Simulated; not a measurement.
# Sb2Co2, r2SCAN with spin-orbit coupling: a self-consistent calculation at fixed positions

Program: an electronic-structure code (development build), plane waves with its own PAW datasets. The cell is strained, with displaced atoms. It was generated, and needn't be a real material.

## Input

Lengths are in Å, energies in eV and positions fractional. Keys for the starting density, mixing and convergence are left out.

```yaml
crystal:
  lattice:
    - [3.75993, 0.09497, 0.106568]
    - [-1.797719, 3.33346, -0.121062]
    - [0.141326, -0.10379, 5.167926]
  atoms:
    - { symbol: Sb, position: [0.308213, 0.65895, 0.254504] }
    - { symbol: Sb, position: [0.66052, 0.322566, 0.748987] }
    - { symbol: Co, position: [0.943716, 0.941138, 0.002346], spin: 3, spin_axis: [0.02733, -0.02007, 0.99942] }
    - { symbol: Co, position: [0.965528, 0.998518, 0.488013], spin: 3, spin_axis: [0.02733, -0.02007, 0.99942] }
kpoints:
  mp_grid: { grid: [5, 5, 4], shift: [0.0, 0.5, 0.5] }
magnetization:
  noncollinear: true
  spin_orbit: true
scf:
  occupations: { method: fermi_dirac }
hamiltonian:
  pseudopotentials: { kind: paw_fr }
  xc: r2scan
basis:
  ecutwfc: 500
```

## Result

- Free energy: -23236.6657 eV per cell, -5809.1664 eV per atom (its zero depends on the PAW datasets)
- Energy extrapolated to zero smearing: -23236.6201 eV per cell
- Valence electrons: 64
- k-points at the start of the run: 100
- Spin: spinor wavefunctions, with every site's spin moment under 0.01 μB

Electrons near each atom are the smooth valence density's integral over a sphere (radii in Å: Sb 1.40, Co 1.39). The spheres may overlap, only waves up to 11 Å⁻¹ are summed, and the values aren't ionic charges.

| Atom | Electrons |
|---|---|
| Sb 1 | 13.38 |
| Sb 2 | 13.34 |
| Co 3 | 17.11 |
| Co 4 | 17.19 |

Long-wave Fourier components of the smooth valence density, as the integral over the cell of the density times exp(-iG·r), in electrons:

| h k l | d, Å | Re | Im |
|---|---|---|---|
| 0 0 1 | 5.158 | -0.38 | -1.37 |
| 0 1 0 | 3.376 | 16.4 | 4.44 |
| 1 0 0 | 3.353 | 17.0 | 6.68 |
| 1 -1 0 | 3.210 | 15.5 | 2.07 |
| 0 1 -1 | 2.881 | -15.6 | 4.51 |
| 1 0 1 | 2.851 | -15.2 | -0.74 |
| 1 -1 1 | 2.814 | 14.5 | -3.42 |
| 1 0 -1 | 2.774 | 14.1 | 4.31 |
| 0 1 1 | 2.771 | 13.8 | 3.93 |
| 1 -1 -1 | 2.645 | -12.8 | -2.26 |
| 0 0 2 | 2.579 | 7.62 | 1.75 |
| 0 1 -2 | 2.092 | 25.5 | 3.03 |
| 1 -1 2 | 2.082 | 25.7 | 3.17 |
| 1 0 2 | 2.075 | 24.4 | 7.18 |

This state isn't known to be the ground state.
